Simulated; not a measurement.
# Te4In2Li2, HSE06: a self-consistent calculation at fixed positions

Program: an electronic-structure code (development build), plane waves with its own PAW datasets. The cell is a known structure type with other elements put in, at an estimated volume. It was generated, and needn't be a real material.

## Input

Lengths are in Å, energies in eV and positions fractional. Keys for the starting density, mixing and convergence are left out.

```yaml
crystal:
  lattice:
    - [0.0, 6.691305, 0.0]
    - [6.691305, 0.0, 0.0]
    - [3.345652, 3.345652, -6.157724]
  atoms:
    - { symbol: Te, position: [0.375, 0.35577, 0.75] }
    - { symbol: Te, position: [0.64423, 0.125, 0.25] }
    - { symbol: Te, position: [0.875, 0.89423, 0.75] }
    - { symbol: Te, position: [0.10577, 0.625, 0.25] }
    - { symbol: In, position: [0.0, 0.0, 0.0] }
    - { symbol: In, position: [0.75, 0.25, 0.5] }
    - { symbol: Li, position: [0.5, 0.5, 0.0] }
    - { symbol: Li, position: [0.25, 0.75, 0.5] }
kpoints:
  mp_grid: { grid: [2, 2, 2], shift: [0, 0, 0] }
magnetization:
  spin_polarized: false
scf:
  occupations: { method: fermi_dirac }
hamiltonian:
  pseudopotentials: { kind: paw }
  xc: hse06
basis:
  ecutwfc: 420
```

## Result

The hybrid ran on the mesh above. Its free energy and density were then corrected to a 3×3×3 mesh, by adding the change that a PBE run showed between the two meshes.

- Free energy: -39556.1780 eV per cell, -4944.5222 eV per atom (its zero depends on the PAW datasets)
- Valence electrons: 96
- k-points at the start of the run: 4
- Spin: not polarised

Electrons near each atom are the smooth valence density's integral over a sphere (radii in Å: Te 1.40, In 1.40, Li 1.40). The spheres may overlap, only waves up to 11 Å⁻¹ are summed, and the values aren't ionic charges.

| Atom | Electrons |
|---|---|
| Te 1 | 14.19 |
| Te 2 | 14.19 |
| Te 3 | 14.19 |
| Te 4 | 14.19 |
| In 5 | 11.47 |
| In 6 | 11.47 |
| Li 7 | 2.48 |
| Li 8 | 2.48 |

Long-wave Fourier components of the smooth valence density, as its integral over the cell times exp(-iG·r), in electrons:

| h k l | d, Å | Re | Im |
|---|---|---|---|
| 0 1 0 | 5.880 | 10.8 | -10.8 |
| 1 0 0 | 5.880 | 10.8 | 10.8 |
| 0 1 1 | 5.880 | 10.8 | 10.8 |
| 1 0 1 | 5.880 | 10.8 | -10.8 |
| 1 1 2 | 3.752 | 21.8 | -44.4 |
| 1 1 0 | 3.752 | 21.8 | 44.4 |
| 1 -1 1 | 3.752 | 21.8 | 44.4 |
| 1 -1 -1 | 3.752 | 21.8 | -44.4 |
| 0 1 2 | 3.499 | 4.59 | -4.59 |
| 0 1 -1 | 3.499 | 4.59 | 4.59 |
| 1 0 2 | 3.499 | 4.59 | 4.59 |
| 1 0 -1 | 3.499 | 4.59 | -4.59 |
| 0 2 1 | 3.346 | -20.3 | 0.00 |
| 2 0 1 | 3.346 | -20.3 | 0.00 |

This state isn't known to be the ground state.
